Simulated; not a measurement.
# Mn4, r2SCAN: a self-consistent calculation at fixed positions

Program: an electronic-structure code (development build), plane waves with its own PAW datasets. The cell is strained, with displaced atoms. It was generated, and needn't be a real material.

## Input

Lengths are in Å, energies in eV and positions fractional. Keys for the starting density, mixing and convergence are left out.

```yaml
crystal:
  lattice:
    - [-1.65268, 1.563616, 4.673166]
    - [2.930697, -0.039787, 3.003819]
    - [-0.035605, 3.104171, -0.004182]
  atoms:
    - { symbol: Mn, position: [0.963537, 0.019421, 0.01025] }
    - { symbol: Mn, position: [0.987058, 0.508282, 0.520538] }
    - { symbol: Mn, position: [0.461523, 0.279637, 0.78374] }
    - { symbol: Mn, position: [0.497334, 0.741581, 0.258734] }
kpoints:
  mp_grid: { grid: [4, 5, 6], shift: [0.5, 0.5, 0.5] }
magnetization:
  spin_polarized: false
scf:
  occupations: { method: gaussian, width: 0.0684 }
  lower_state_search: "off"
hamiltonian:
  pseudopotentials: { kind: paw }
  xc: r2scan
basis:
  ecutwfc: 500
```

## Result

- Free energy: -15610.5227 eV per cell, -3902.6307 eV per atom (its zero depends on the PAW datasets)
- Energy extrapolated to zero smearing: -15610.5101 eV per cell
- Valence electrons: 60
- k-points at the start of the run: 60
- Spin: not polarised

Electrons near each atom are the smooth valence density's integral over a sphere (radii in Å: Mn 1.40). The spheres may overlap, only waves up to 11 Å⁻¹ are summed, and the values aren't ionic charges.

| Atom | Electrons |
|---|---|
| Mn 1 | 14.36 |
| Mn 2 | 14.42 |
| Mn 3 | 14.41 |
| Mn 4 | 14.37 |

Long-wave Fourier components of the smooth valence density, as its integral over the cell times exp(-iG·r), in electrons:

| h k l | d, Å | Re | Im |
|---|---|---|---|
| 1 0 0 | 4.435 | 0.00 | 0.66 |
| 1 1 0 | 3.828 | 0.12 | 0.93 |
| 0 1 0 | 3.757 | -2.87 | -0.63 |
| 1 0 1 | 2.943 | 0.57 | 2.19 |
| 0 0 1 | 2.916 | 1.67 | 0.45 |
| 0 1 -1 | 2.518 | 0.01 | -1.05 |
| 1 1 1 | 2.473 | 0.06 | 0.76 |
| 2 1 0 | 2.445 | 1.39 | 2.33 |
| 1 -1 0 | 2.390 | 3.53 | 2.64 |
| 2 0 0 | 2.217 | 30.9 | 9.03 |
| 1 1 -1 | 2.192 | 31.8 | 5.81 |
| 1 -1 1 | 2.187 | 31.8 | 3.32 |
| 2 1 1 | 2.184 | 32.0 | 2.96 |
| 2 0 1 | 2.156 | -2.92 | 2.52 |

This state isn't known to be the ground state.
